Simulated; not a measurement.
# Y2Ge2Ti2, PBE with spin-orbit coupling: a self-consistent calculation at fixed positions

Program: an electronic-structure code (development build), plane waves with its own PAW datasets. The cell is strained, with displaced atoms. It was generated, and needn't be a real material.

## Input

Lengths are in Å, energies in eV and positions fractional. Keys for the starting density, mixing and convergence are left out.

```yaml
crystal:
  lattice:
    - [4.126888, 0.061137, -0.100227]
    - [0.061137, 4.126804, -0.070819]
    - [-0.18887, -0.133453, 7.589023]
  atoms:
    - { symbol: "Y", position: [0.255192, 0.249643, 0.65537] }
    - { symbol: "Y", position: [0.758986, 0.753042, 0.350312] }
    - { symbol: Ge, position: [0.226628, 0.235304, 0.25049] }
    - { symbol: Ge, position: [0.716737, 0.804021, 0.73574] }
    - { symbol: Ti, position: [0.751584, 0.258312, 0.987452], spin: 1, spin_axis: [0.9996, 0.01481, -0.02428] }
    - { symbol: Ti, position: [0.235784, 0.731886, 0.989629], spin: 1, spin_axis: [0.9996, 0.01481, -0.02428] }
kpoints:
  mp_grid: { grid: [5, 5, 3], shift: [0.0, 0.5, 0.0] }
magnetization:
  noncollinear: true
  spin_orbit: true
scf:
  occupations: { method: methfessel_paxton, width: 0.0299 }
hamiltonian:
  pseudopotentials: { kind: paw_fr }
  xc: pbe
basis:
  ecutwfc: 420
```

## Result

- Free energy: -21292.1010 eV per cell, -3548.6835 eV per atom (its zero depends on the PAW datasets)
- Energy extrapolated to zero smearing: -21292.1009 eV per cell
- Valence electrons: 74
- k-points at the start of the run: 75
- Spin: spinor wavefunctions
- Total spin moment of the cell: about (0.6, 0.0, 0.0) μB

Electrons near each atom are the smooth valence density's integral over a sphere (radii in Å: Y 1.40, Ge 1.40, Ti 1.40). The spheres may overlap, only waves up to 11 Å⁻¹ are summed, and the values aren't ionic charges. The spin moments are the program's own, under a smooth weight round each atom that overlaps its neighbours', so an atom can show some of a neighbour's spin and they needn't add up to the total.

| Atom | Electrons | Spin moment (x, y, z), μB |
|---|---|---|
| Y 1 | 8.96 | -0.06, 0.00, 0.00 |
| Y 2 | 8.87 | -0.06, 0.00, 0.00 |
| Ge 3 | 13.08 | 0.00, 0.00, 0.00 |
| Ge 4 | 13.19 | 0.00, 0.00, 0.00 |
| Ti 5 | 10.82 | 0.35, 0.01, -0.01 |
| Ti 6 | 10.75 | 0.39, 0.01, -0.01 |

Long-wave Fourier components of the smooth valence density, as its integral over the cell times exp(-iG·r), in electrons:

| h k l | d, Å | Re | Im |
|---|---|---|---|
| 0 0 1 | 7.579 | 9.68 | 1.72 |
| 0 1 0 | 4.124 | 3.50 | -0.67 |
| 1 0 0 | 4.122 | 0.34 | -0.12 |
| 0 0 2 | 3.789 | -9.33 | 0.73 |
| 1 0 -1 | 3.697 | 11.7 | 3.21 |
| 0 1 -1 | 3.675 | 8.37 | -3.53 |
| 0 1 1 | 3.572 | -12.0 | 1.31 |
| 1 0 1 | 3.550 | -9.78 | -5.23 |
| 1 1 0 | 2.957 | -15.1 | 0.51 |
| 1 -1 0 | 2.875 | 13.5 | 5.02 |
| 1 0 -2 | 2.860 | 8.85 | -0.28 |
| 0 1 -2 | 2.838 | 2.09 | 1.60 |
| 1 1 -1 | 2.812 | 23.3 | -0.12 |
| 0 1 2 | 2.745 | -11.9 | 0.32 |

This state isn't known to be the ground state.
